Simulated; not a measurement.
# O8Ni2In4, a composed functional: a self-consistent calculation at fixed positions

Program: an electronic-structure code (development build), plane waves with its own PAW datasets. The cell is disordered. It was generated, and needn't be a real material.

## Input

Lengths are in Å, energies in eV and positions fractional. Keys for the starting density, mixing and convergence are left out.

```yaml
crystal:
  lattice:
    - [5.379616, 0.985926, -1.41992]
    - [0.248833, 6.837518, 1.237505]
    - [-0.98534, -0.105769, 6.441084]
  atoms:
    - { symbol: O, position: [0.352428, 0.178928, 0.997523] }
    - { symbol: O, position: [0.895272, 0.775059, 0.145261] }
    - { symbol: O, position: [0.371071, 0.247002, 0.357978] }
    - { symbol: O, position: [0.114205, 0.051136, 0.753723] }
    - { symbol: O, position: [0.423239, 0.817182, 0.91452] }
    - { symbol: O, position: [0.730455, 0.064146, 0.057388] }
    - { symbol: O, position: [0.863169, 0.936031, 0.85465] }
    - { symbol: O, position: [0.682406, 0.184636, 0.298266] }
    - { symbol: Ni, position: [0.330798, 0.745754, 0.440254] }
    - { symbol: Ni, position: [0.713597, 0.491052, 0.11622] }
    - { symbol: In, position: [0.736793, 0.318648, 0.738459] }
    - { symbol: In, position: [0.839769, 0.822531, 0.502136] }
    - { symbol: In, position: [0.148327, 0.392707, 0.579286] }
    - { symbol: In, position: [0.152565, 0.544598, 1.6e-05] }
kpoints:
  mp_grid: { grid: [4, 3, 3], shift: [0.0, 0.5, 0.5] }
magnetization:
  spin_polarized: false
scf:
  occupations: { method: gaussian, width: 0.014 }
  lower_state_search: "off"
hamiltonian:
  pseudopotentials: { kind: paw }
  xc: { exchange: { slater: 0.7, rpw86: 0.3 }, correlation: pbesol }
basis:
  ecutwfc: 420
```

## Result

- Free energy: -37926.5765 eV per cell, -2709.0412 eV per atom (its zero depends on the PAW datasets)
- Energy extrapolated to zero smearing: -37926.5757 eV per cell
- Valence electrons: 136
- k-points at the start of the run: 19
- Spin: not polarised

Electrons near each atom are the smooth valence density's integral over a sphere (radii in Å: O 0.95, Ni 1.38, In 1.40). The spheres may overlap, only waves up to 11 Å⁻¹ are summed, and the values aren't ionic charges.

| Atom | Electrons |
|---|---|
| O 1 | 5.20 |
| O 2 | 5.28 |
| O 3 | 5.28 |
| O 4 | 5.23 |
| O 5 | 5.19 |
| O 6 | 5.20 |
| O 7 | 5.27 |
| O 8 | 5.24 |
| Ni 9 | 16.94 |
| Ni 10 | 17.05 |
| In 11 | 11.26 |
| In 12 | 11.24 |
| In 13 | 11.31 |
| In 14 | 11.24 |

Long-wave Fourier components of the smooth valence density, as its integral over the cell times exp(-iG·r), in electrons:

| h k l | d, Å | Re | Im |
|---|---|---|---|
| 0 1 0 | 6.661 | -12.9 | 4.89 |
| 0 0 1 | 5.811 | 3.80 | -3.95 |
| 1 0 0 | 5.033 | 2.42 | 7.06 |
| 1 0 -1 | 5.023 | -7.00 | 4.43 |
| 0 1 1 | 5.017 | 2.85 | -0.48 |
| 1 1 0 | 4.592 | 7.52 | 7.70 |
| 1 1 -1 | 4.082 | -6.81 | -3.54 |
| 1 -1 -1 | 3.942 | 11.3 | -16.8 |
| 0 1 -1 | 3.935 | -14.5 | -16.6 |
| 1 -1 0 | 3.613 | -8.56 | -1.69 |
| 0 2 0 | 3.330 | -9.62 | 12.0 |
| 1 1 1 | 3.260 | 0.21 | -0.91 |
| 0 2 1 | 3.246 | 20.5 | -10.7 |
| 1 0 1 | 3.185 | 6.09 | 27.8 |

This state isn't known to be the ground state.
